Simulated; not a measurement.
# Y4As4Ni, r2SCAN with spin-orbit coupling: a self-consistent calculation at fixed positions

Program: an electronic-structure code (development build), plane waves with its own PAW datasets. The cell is a crystal's, with a point defect. It was generated, and needn't be a real material.

## Input

Lengths are in Å, energies in eV and positions fractional. Keys for the starting density, mixing and convergence are left out.

```yaml
crystal:
  lattice:
    - [-3.051178, 3.072372, 5.777473]
    - [2.835142, -2.972985, 5.619761]
    - [2.912317, 2.991836, -0.029162]
  atoms:
    - { symbol: "Y", position: [0.282034, 0.249132, 0.986999] }
    - { symbol: "Y", position: [0.274151, 0.763718, 0.51323] }
    - { symbol: "Y", position: [0.753768, 0.247413, 0.50045] }
    - { symbol: "Y", position: [0.709673, 0.754736, 0.043241] }
    - { symbol: As, position: [0.968548, 0.022561, 0.011574] }
    - { symbol: As, position: [0.97891, 0.510834, 0.459648] }
    - { symbol: As, position: [0.485322, 0.975176, 0.493796] }
    - { symbol: As, position: [0.473107, 0.515414, 0.926316] }
    - { symbol: Ni, position: [0.615971, 0.627165, 0.515583] }
kpoints:
  mp_grid: { grid: [3, 3, 4], shift: [0.5, 0.0, 0.0] }
magnetization:
  noncollinear: true
  spin_orbit: true
scf:
  occupations: { method: gaussian, width: 0.1226 }
hamiltonian:
  pseudopotentials: { kind: paw_fr }
  xc: r2scan
basis:
  ecutwfc: 500
```

## Result

- Free energy: -40720.0084 eV per cell, -4524.4454 eV per atom (its zero depends on the PAW datasets)
- Energy extrapolated to zero smearing: -40720.0051 eV per cell
- Valence electrons: 122
- k-points at the start of the run: 19
- Spin: spinor wavefunctions, with every site's spin moment under 0.01 μB

Electrons near each atom are the smooth valence density's integral over a sphere (radii in Å: Y 1.40, As 1.40, Ni 1.38). The spheres may overlap, only waves up to 11 Å⁻¹ are summed, and the values aren't ionic charges.

| Atom | Electrons |
|---|---|
| Y 1 | 8.80 |
| Y 2 | 9.16 |
| Y 3 | 8.97 |
| Y 4 | 9.17 |
| As 5 | 14.21 |
| As 6 | 14.22 |
| As 7 | 14.64 |
| As 8 | 14.57 |
| Ni 9 | 18.52 |

Long-wave Fourier components of the smooth valence density, as its integral over the cell times exp(-iG·r), in electrons:

| h k l | d, Å | Re | Im |
|---|---|---|---|
| 1 0 0 | 6.904 | -18.0 | 12.3 |
| 0 1 0 | 6.654 | -10.7 | 14.6 |
| 1 1 0 | 5.695 | 1.30 | -21.4 |
| 1 -1 0 | 4.215 | 14.2 | 8.06 |
| 0 0 1 | 4.173 | -16.6 | 1.84 |
| 1 0 1 | 3.593 | 13.6 | -19.0 |
| 0 1 -1 | 3.585 | 10.3 | -9.35 |
| 1 0 -1 | 3.551 | 7.45 | -0.97 |
| 2 1 0 | 3.513 | 11.9 | 13.7 |
| 0 1 1 | 3.488 | 10.8 | -18.1 |
| 2 0 0 | 3.452 | 21.3 | -0.07 |
| 1 2 0 | 3.413 | 15.0 | 5.11 |
| 1 1 -1 | 3.391 | 17.6 | 11.6 |
| 1 1 1 | 3.342 | 18.4 | 29.2 |

This state isn't known to be the ground state.
